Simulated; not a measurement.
# PrYb, ωPBEh: a self-consistent calculation at fixed positions

Program: an electronic-structure code (development build), plane waves with its own PAW datasets. The cell is a known structure type with other elements put in, at an estimated volume. It was generated, and needn't be a real material.

## Input

Lengths are in Å, energies in eV and positions fractional. Keys for the starting density, mixing and convergence are left out.

```yaml
crystal:
  lattice:
    - [0.0, 2.99679, 2.99679]
    - [2.99679, 0.0, 2.99679]
    - [2.99679, 2.99679, 0.0]
  atoms:
    - { symbol: Pr, position: [0.0, 0.0, 0.0] }
    - { symbol: Yb, position: [0.5, 0.5, 0.5] }
kpoints:
  mp_grid: { grid: [3, 3, 3], shift: [0, 0, 0] }
magnetization:
  spin_polarized: false
scf:
  occupations: { method: fermi_dirac, width: 0.0261 }
hamiltonian:
  pseudopotentials: { kind: paw }
  xc: wpbeh
basis:
  ecutwfc: 420
```

## Result

The hybrid ran on the mesh above. Its free energy and density were then corrected to a 5×5×5 mesh, by adding the change that a PBE run showed between the two meshes.

- Free energy: -20713.9548 eV per cell, -10356.9774 eV per atom (its zero depends on the PAW datasets)
- Valence electrons: 37
- Spin: not polarised

Electrons near each atom are the smooth valence density's integral over a sphere (radii in Å: Pr 1.40, Yb 1.40). The spheres may overlap, only waves up to 11 Å⁻¹ are summed, and the values aren't ionic charges.

| Atom | Electrons |
|---|---|
| Pr 1 | 10.60 |
| Yb 2 | 22.40 |

Long-wave Fourier components of the smooth valence density, as its integral over the cell times exp(-iG·r), in electrons:

| h k l | d, Å | Re | Im |
|---|---|---|---|
| 0 0 1 | 3.460 | -11.1 | 0.00 |
| 0 1 0 | 3.460 | -11.1 | 0.00 |
| 1 0 0 | 3.460 | -11.1 | 0.00 |
| 1 1 1 | 3.460 | -11.1 | 0.00 |
| 0 1 1 | 2.997 | 21.8 | 0.00 |
| 1 0 1 | 2.997 | 21.8 | 0.00 |
| 1 1 0 | 2.997 | 21.8 | 0.00 |
| 0 1 -1 | 2.119 | 15.6 | 0.00 |
| 1 0 -1 | 2.119 | 15.6 | 0.00 |
| 1 1 2 | 2.119 | 15.6 | 0.00 |
| 1 2 1 | 2.119 | 15.6 | 0.00 |
| 1 -1 0 | 2.119 | 15.6 | 0.00 |
| 2 1 1 | 2.119 | 15.6 | 0.00 |
| 1 1 -1 | 1.807 | -8.98 | 0.00 |

A later search on this cell and these settings reached a lower state, so the state above isn't the ground state.
